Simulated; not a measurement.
# Er4Rh4In4, PBE: a self-consistent calculation at fixed positions

Program: an electronic-structure code (development build), plane waves with its own PAW datasets. The cell is a known structure type with other elements put in, then strained and with its atoms displaced. It was generated, and needn't be a real material.

## Input

Lengths are in Å, energies in eV and positions fractional. Keys for the starting density, mixing and convergence are left out.

```yaml
crystal:
  lattice:
    - [6.954271, 0.051333, 0.068021]
    - [0.030678, 4.292524, -0.025931]
    - [0.083345, -0.053165, 8.855217]
  atoms:
    - { symbol: Er, position: [0.025043, 0.265757, 0.843431] }
    - { symbol: Er, position: [0.458279, 0.763229, 0.322612] }
    - { symbol: Er, position: [0.536677, 0.235143, 0.683848] }
    - { symbol: Er, position: [0.96051, 0.742244, 0.175472] }
    - { symbol: Rh, position: [0.737009, 0.229728, 0.371506] }
    - { symbol: Rh, position: [0.747303, 0.728309, 0.874425] }
    - { symbol: Rh, position: [0.252174, 0.256957, 0.135934] }
    - { symbol: Rh, position: [0.256069, 0.741292, 0.638239] }
    - { symbol: In, position: [0.130711, 0.23966, 0.442344] }
    - { symbol: In, position: [0.37152, 0.756385, 0.937639] }
    - { symbol: In, position: [0.640739, 0.239988, 0.067681] }
    - { symbol: In, position: [0.859478, 0.739602, 0.568209] }
kpoints:
  mp_grid: { grid: [3, 4, 2], shift: [0.5, 0.5, 0.5] }
magnetization:
  spin_polarized: false
scf:
  occupations: { method: fermi_dirac }
  lower_state_search: "off"
hamiltonian:
  pseudopotentials: { kind: paw }
  xc: pbe
basis:
  ecutwfc: 420
```

## Result

- Free energy: -96354.7635 eV per cell, -8029.5636 eV per atom (its zero depends on the PAW datasets)
- Energy extrapolated to zero smearing: -96353.5960 eV per cell
- Valence electrons: 208
- k-points at the start of the run: 12
- Spin: not polarised

Electrons near each atom are the smooth valence density's integral over a sphere (radii in Å: Er 1.40, Rh 1.40, In 1.40). The spheres may overlap, only waves up to 11 Å⁻¹ are summed, and the values aren't ionic charges.

| Atom | Electrons |
|---|---|
| Er 1 | 20.01 |
| Er 2 | 20.01 |
| Er 3 | 20.00 |
| Er 4 | 20.00 |
| Rh 5 | 16.22 |
| Rh 6 | 16.30 |
| Rh 7 | 16.24 |
| Rh 8 | 16.19 |
| In 9 | 11.53 |
| In 10 | 11.59 |
| In 11 | 11.60 |
| In 12 | 11.54 |

Long-wave Fourier components of the smooth valence density, as its integral over the cell times exp(-iG·r), in electrons:

| h k l | d, Å | Re | Im |
|---|---|---|---|
| 0 0 1 | 8.854 | 3.60 | -0.57 |
| 1 0 0 | 6.953 | -2.10 | 2.18 |
| 1 0 1 | 5.520 | 7.59 | 0.50 |
| 1 0 -1 | 5.418 | 10.2 | 1.76 |
| 0 0 2 | 4.427 | -17.6 | 1.93 |
| 0 1 0 | 4.292 | 0.05 | 0.07 |
| 0 1 -1 | 3.881 | -10.9 | 2.70 |
| 0 1 1 | 3.844 | 3.01 | -4.44 |
| 1 0 2 | 3.767 | -13.8 | 1.91 |
| 1 0 -2 | 3.702 | 23.8 | 0.99 |
| 1 1 0 | 3.676 | -4.52 | -0.09 |
| 1 -1 0 | 3.628 | -7.02 | 1.03 |
| 2 0 0 | 3.476 | 4.63 | 2.44 |
| 1 1 -1 | 3.396 | -17.3 | -3.31 |

This state isn't known to be the ground state.
